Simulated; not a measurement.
# Rh3Pa, a composed functional: a self-consistent calculation at fixed positions

Program: an electronic-structure code (development build), plane waves with its own PAW datasets. The cell is strained, with displaced atoms. It was generated, and needn't be a real material.

## Input

Lengths are in Å, energies in eV and positions fractional. Keys for the starting density, mixing and convergence are left out.

```yaml
crystal:
  lattice:
    - [4.11627, -0.030197, 0.004995]
    - [-0.030197, 4.039214, -0.044659]
    - [0.004995, -0.044659, 4.060397]
  atoms:
    - { symbol: Rh, position: [0.992572, 0.472048, 0.472855] }
    - { symbol: Rh, position: [0.568233, 0.035302, 0.454656] }
    - { symbol: Rh, position: [0.530222, 0.507318, 0.07588] }
    - { symbol: Pa, position: [0.010567, 0.985635, 0.002461] }
kpoints:
  mp_grid: { grid: [5, 5, 5], shift: [0.5, 0.5, 0.5] }
magnetization:
  spin_polarized: false
scf:
  occupations: { method: fermi_dirac }
  lower_state_search: "off"
hamiltonian:
  pseudopotentials: { kind: paw }
  xc: { exchange: { rpw86: 0.13, pbe: 0.87 }, correlation: pbesol }
basis:
  ecutwfc: 420
```

## Result

- Free energy: -32931.8440 eV per cell, -8232.9610 eV per atom (its zero depends on the PAW datasets)
- Energy extrapolated to zero smearing: -32931.7746 eV per cell
- Valence electrons: 64
- k-points at the start of the run: 63
- Spin: not polarised

Electrons near each atom are the smooth valence density's integral over a sphere (radii in Å: Rh 1.40, Pa 1.40). The spheres may overlap, only waves up to 11 Å⁻¹ are summed, and the values aren't ionic charges.

| Atom | Electrons |
|---|---|
| Rh 1 | 16.57 |
| Rh 2 | 16.62 |
| Rh 3 | 16.56 |
| Pa 4 | 9.99 |

Long-wave Fourier components of the smooth valence density, as its integral over the cell times exp(-iG·r), in electrons:

| h k l | d, Å | Re | Im |
|---|---|---|---|
| 1 0 0 | 4.116 | -4.42 | 8.13 |
| 0 0 1 | 4.060 | -6.59 | -12.1 |
| 0 1 0 | 4.038 | -6.00 | -3.90 |
| 1 -1 0 | 2.904 | -5.85 | 1.38 |
| 0 1 -1 | 2.895 | -3.79 | 1.29 |
| 1 0 1 | 2.893 | -3.67 | 2.31 |
| 1 0 -1 | 2.887 | -8.06 | -8.60 |
| 1 1 0 | 2.861 | -3.93 | 1.68 |
| 0 1 1 | 2.832 | -5.23 | 8.16 |
| 1 -1 1 | 2.382 | 26.6 | -4.40 |
| 1 1 -1 | 2.354 | 24.1 | -4.21 |
| 1 -1 -1 | 2.343 | 25.7 | -4.06 |
| 1 1 1 | 2.324 | 24.1 | -5.13 |
| 2 0 0 | 2.058 | 19.7 | -7.40 |

This state isn't known to be the ground state.
